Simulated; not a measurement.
# Na15F16, PBE: a self-consistent calculation at fixed positions

Program: an electronic-structure code (development build), plane waves with its own PAW datasets. The cell is a crystal's, with a point defect. It was generated, and needn't be a real material.

## Input

Lengths are in Å, energies in eV and positions fractional. Keys for the starting density, mixing and convergence are left out.

```yaml
crystal:
  lattice:
    - [-4.69177549, 4.69177549, 4.69177549]
    - [4.69177549, -4.69177549, 4.69177549]
    - [4.69177549, 4.69177549, -4.69177549]
  atoms:
    - { symbol: Na, position: [0.0, 0.25, 0.75] }
    - { symbol: Na, position: [0.0, 0.5, 0.5] }
    - { symbol: Na, position: [0.0, 0.75, 0.25] }
    - { symbol: Na, position: [0.25, 0.0, 0.75] }
    - { symbol: Na, position: [0.25, 0.25, 0.5] }
    - { symbol: Na, position: [0.25, 0.5, 0.25] }
    - { symbol: Na, position: [0.25, 0.75, 0.0] }
    - { symbol: Na, position: [0.5, 0.0, 0.5] }
    - { symbol: Na, position: [0.5, 0.25, 0.25] }
    - { symbol: Na, position: [0.5, 0.5, 0.0] }
    - { symbol: Na, position: [0.5, 0.75, 0.75] }
    - { symbol: Na, position: [0.75, 0.0, 0.25] }
    - { symbol: Na, position: [0.75, 0.25, 0.0] }
    - { symbol: Na, position: [0.75, 0.5, 0.75] }
    - { symbol: Na, position: [0.75, 0.75, 0.5] }
    - { symbol: F, position: [0.5, 0.5, 0.5] }
    - { symbol: F, position: [0.5, 0.75, 0.25] }
    - { symbol: F, position: [0.5, 0.0, 0.0] }
    - { symbol: F, position: [0.5, 0.25, 0.75] }
    - { symbol: F, position: [0.75, 0.5, 0.25] }
    - { symbol: F, position: [0.75, 0.75, 0.0], spin: 0.1667 }
    - { symbol: F, position: [0.75, 0.0, 0.75], spin: 0.1667 }
    - { symbol: F, position: [0.75, 0.25, 0.5] }
    - { symbol: F, position: [0.0, 0.5, 0.0] }
    - { symbol: F, position: [0.0, 0.75, 0.75], spin: 0.1667 }
    - { symbol: F, position: [0.0, 0.0, 0.5] }
    - { symbol: F, position: [0.0, 0.25, 0.25], spin: 0.1667 }
    - { symbol: F, position: [0.25, 0.5, 0.75] }
    - { symbol: F, position: [0.25, 0.75, 0.5] }
    - { symbol: F, position: [0.25, 0.0, 0.25], spin: 0.1667 }
    - { symbol: F, position: [0.25, 0.25, 0.0], spin: 0.1667 }
kpoints:
  mp_grid: { grid: [3, 3, 3], shift: [0.0, 0.0, 0.0] }
magnetization:
  spin_polarized: true
scf:
  occupations: { method: fermi_dirac }
hamiltonian:
  pseudopotentials: { kind: paw }
  xc: pbe
basis:
  ecutwfc: 420
```

## Result

- Free energy: -35266.4174 eV per cell, -1137.6264 eV per atom (its zero depends on the PAW datasets)
- Energy extrapolated to zero smearing: -35266.2242 eV per cell
- Valence electrons: 247
- k-points at the start of the run: 4
- Spin: collinear

Electrons near each atom are the smooth valence density's integral over a sphere (radii in Å: Na 1.40, F 0.96). The spheres may overlap, only waves up to 11 Å⁻¹ are summed, and the values aren't ionic charges. The spin moments are the program's own, from other spheres that don't overlap.

| Atom | Electrons | Spin moment, μB |
|---|---|---|
| Na 1 | 8.39 | 0.00 |
| Na 2 | 8.40 | 0.00 |
| Na 3 | 8.39 | 0.00 |
| Na 4 | 8.39 | 0.00 |
| Na 5 | 8.39 | 0.00 |
| Na 6 | 8.39 | 0.00 |
| Na 7 | 8.39 | 0.00 |
| Na 8 | 8.40 | 0.00 |
| Na 9 | 8.39 | 0.00 |
| Na 10 | 8.40 | 0.00 |
| Na 11 | 8.39 | 0.00 |
| Na 12 | 8.39 | 0.00 |
| Na 13 | 8.39 | 0.00 |
| Na 14 | 8.39 | 0.00 |
| Na 15 | 8.39 | 0.00 |
| F 16 | 6.71 | 0.00 |
| F 17 | 6.71 | 0.01 |
| F 18 | 6.71 | 0.00 |
| F 19 | 6.71 | 0.01 |
| F 20 | 6.71 | 0.01 |
| F 21 | 6.65 | 0.07 |
| F 22 | 6.65 | 0.07 |
| F 23 | 6.71 | 0.01 |
| F 24 | 6.71 | 0.00 |
| F 25 | 6.65 | 0.07 |
| F 26 | 6.71 | 0.00 |
| F 27 | 6.65 | 0.07 |
| F 28 | 6.71 | 0.01 |
| F 29 | 6.71 | 0.01 |
| F 30 | 6.65 | 0.07 |
| F 31 | 6.65 | 0.07 |

Long-wave Fourier components of the smooth valence density, as its integral over the cell times exp(-iG·r), in electrons:

| h k l | d, Å | Re | Im |
|---|---|---|---|
| 1 0 -1 | 6.635 | -8.12 | 0.00 |
| 1 -1 0 | 6.635 | -8.12 | 0.00 |
| 0 0 1 | 6.635 | -8.12 | 0.00 |
| 0 1 0 | 6.635 | -8.12 | 0.00 |
| 0 1 -1 | 6.635 | -8.12 | 0.00 |
| 1 0 0 | 6.635 | -8.12 | 0.00 |
| 1 -1 -1 | 4.692 | -7.65 | 0.00 |
| 1 1 -1 | 4.692 | -7.65 | 0.00 |
| 1 -1 1 | 4.692 | -7.65 | 0.00 |
| 0 1 1 | 3.831 | -7.18 | 0.00 |
| 0 1 -2 | 3.831 | -7.18 | 0.00 |
| 1 0 -2 | 3.831 | -7.18 | 0.00 |
| 1 1 -2 | 3.831 | -7.18 | 0.00 |
| 1 -2 0 | 3.831 | -7.18 | 0.00 |

This state isn't known to be the ground state.
